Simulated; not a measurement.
# Zn8Fe4, r2SCAN: a self-consistent calculation at fixed positions

Program: an electronic-structure code (development build), plane waves with its own PAW datasets. The cell is a known structure type with other elements put in, then strained and with its atoms displaced. It was generated, and needn't be a real material.

## Input

Lengths are in Å, energies in eV and positions fractional. Keys for the starting density, mixing and convergence are left out.

```yaml
crystal:
  lattice:
    - [4.783173, -0.026147, 0.01944]
    - [-2.41423, 4.168366, -0.04483]
    - [0.03163, -0.065962, 7.786005]
  atoms:
    - { symbol: Zn, position: [0.832202, 0.672315, 0.237971] }
    - { symbol: Zn, position: [0.155574, 0.830651, 0.744792] }
    - { symbol: Zn, position: [0.353764, 0.182036, 0.248409] }
    - { symbol: Zn, position: [0.173056, 0.353143, 0.744971] }
    - { symbol: Zn, position: [0.826272, 0.163199, 0.240475] }
    - { symbol: Zn, position: [0.669065, 0.831267, 0.745406] }
    - { symbol: Zn, position: [0.002259, 0.003431, 0.987962] }
    - { symbol: Zn, position: [0.002029, 0.993107, 0.516201] }
    - { symbol: Fe, position: [0.326052, 0.660172, 0.05603] }
    - { symbol: Fe, position: [0.660377, 0.343091, 0.555438] }
    - { symbol: Fe, position: [0.346679, 0.677738, 0.429391] }
    - { symbol: Fe, position: [0.669572, 0.328671, 0.943273] }
kpoints:
  mp_grid: { grid: [4, 4, 3], shift: [0.0, 0.5, 0.0] }
magnetization:
  spin_polarized: false
scf:
  occupations: { method: fermi_dirac }
  lower_state_search: "off"
hamiltonian:
  pseudopotentials: { kind: paw }
  xc: r2scan
basis:
  ecutwfc: 500
```

## Result

- Free energy: -44541.5905 eV per cell, -3711.7992 eV per atom (its zero depends on the PAW datasets)
- Energy extrapolated to zero smearing: -44541.2629 eV per cell
- Valence electrons: 160
- k-points at the start of the run: 24
- Spin: not polarised

Electrons near each atom are the smooth valence density's integral over a sphere (radii in Å: Zn 1.40, Fe 1.40). The spheres may overlap, only waves up to 11 Å⁻¹ are summed, and the values aren't ionic charges.

| Atom | Electrons |
|---|---|
| Zn 1 | 11.80 |
| Zn 2 | 11.91 |
| Zn 3 | 11.81 |
| Zn 4 | 11.83 |
| Zn 5 | 11.79 |
| Zn 6 | 11.90 |
| Zn 7 | 11.78 |
| Zn 8 | 11.83 |
| Fe 9 | 15.39 |
| Fe 10 | 15.39 |
| Fe 11 | 15.35 |
| Fe 12 | 15.41 |

Long-wave Fourier components of the smooth valence density, as its integral over the cell times exp(-iG·r), in electrons:

| h k l | d, Å | Re | Im |
|---|---|---|---|
| 0 0 1 | 7.785 | 1.11 | 0.76 |
| 1 -1 0 | 4.165 | 3.40 | -0.76 |
| 0 1 0 | 4.155 | 1.15 | 1.27 |
| 1 0 0 | 4.126 | 1.00 | 1.09 |
| 0 0 2 | 3.893 | -0.43 | -3.25 |
| 1 -1 1 | 3.696 | -1.89 | 3.76 |
| 0 1 -1 | 3.691 | 0.58 | -2.60 |
| 1 -1 -1 | 3.649 | -1.96 | -1.10 |
| 1 0 -1 | 3.648 | 1.12 | -3.66 |
| 1 0 1 | 3.643 | 3.01 | 4.57 |
| 0 1 1 | 3.640 | -1.53 | -0.55 |
| 1 -1 2 | 2.866 | -9.47 | -4.26 |
| 0 1 -2 | 2.865 | -6.49 | -1.35 |
| 1 0 -2 | 2.833 | -9.21 | 3.21 |

This state isn't known to be the ground state.
